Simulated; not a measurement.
# Zn5Pt, PBEsol: a self-consistent calculation at fixed positions

Program: an electronic-structure code (development build), plane waves with its own PAW datasets. The cell is a known structure type with other elements put in, at an estimated volume. It was generated, and needn't be a real material.

## Input

Lengths are in Å, energies in eV and positions fractional. Keys for the starting density, mixing and convergence are left out.

```yaml
crystal:
  lattice:
    - [2.580161, 4.46897, 0.0]
    - [-2.580161, 4.46897, 0.0]
    - [0.0, 0.0, 4.096367]
  atoms:
    - { symbol: Zn, position: [0.3333, 0.3334, 0.0] }
    - { symbol: Zn, position: [0.6666, 0.6667, 0.0] }
    - { symbol: Pt, position: [0.0, 0.0, 0.0] }
    - { symbol: Zn, position: [0.5, 0.5, 0.5] }
    - { symbol: Zn, position: [0.5, 0.0, 0.5] }
    - { symbol: Zn, position: [0.0, 0.5, 0.5] }
kpoints:
  mp_grid: { grid: [4, 4, 5], shift: [0.0, 0.0, 0.0] }
magnetization:
  spin_polarized: false
scf:
  occupations: { method: cold, width: 0.0137 }
  lower_state_search: "off"
hamiltonian:
  pseudopotentials: { kind: paw }
  xc: pbesol
basis:
  ecutwfc: 420
```

## Result

- Free energy: -28787.8512 eV per cell, -4797.9752 eV per atom (its zero depends on the PAW datasets)
- Energy extrapolated to zero smearing: -28787.8511 eV per cell
- Valence electrons: 78
- k-points at the start of the run: 21
- Spin: not polarised

Electrons near each atom are the smooth valence density's integral over a sphere (radii in Å: Zn 1.40, Pt 1.40). The spheres may overlap, only waves up to 11 Å⁻¹ are summed, and the values aren't ionic charges.

| Atom | Electrons |
|---|---|
| Zn 1 | 11.40 |
| Zn 2 | 11.40 |
| Pt 3 | 16.67 |
| Zn 4 | 11.44 |
| Zn 5 | 11.44 |
| Zn 6 | 11.44 |

Long-wave Fourier components of the smooth valence density, as its integral over the cell times exp(-iG·r), in electrons:

| h k l | d, Å | Re | Im |
|---|---|---|---|
| 1 1 0 | 4.469 | -5.73 | 0.00 |
| 0 1 0 | 4.469 | -5.73 | 0.00 |
| 1 0 0 | 4.469 | -5.73 | 0.00 |
| 0 0 1 | 4.096 | 3.90 | 0.00 |
| 1 1 1 | 3.020 | 10.9 | 0.00 |
| 1 1 -1 | 3.020 | 10.9 | 0.00 |
| 0 1 1 | 3.020 | 10.9 | 0.00 |
| 0 1 -1 | 3.020 | 10.9 | 0.00 |
| 1 0 1 | 3.020 | 10.9 | 0.00 |
| 1 0 -1 | 3.020 | 10.9 | 0.00 |
| 1 2 0 | 2.580 | 17.0 | 0.00 |
| 2 1 0 | 2.580 | 17.0 | 0.00 |
| 1 -1 0 | 2.580 | 17.0 | 0.01 |
| 2 2 0 | 2.235 | 21.4 | 0.00 |

This state isn't known to be the ground state.
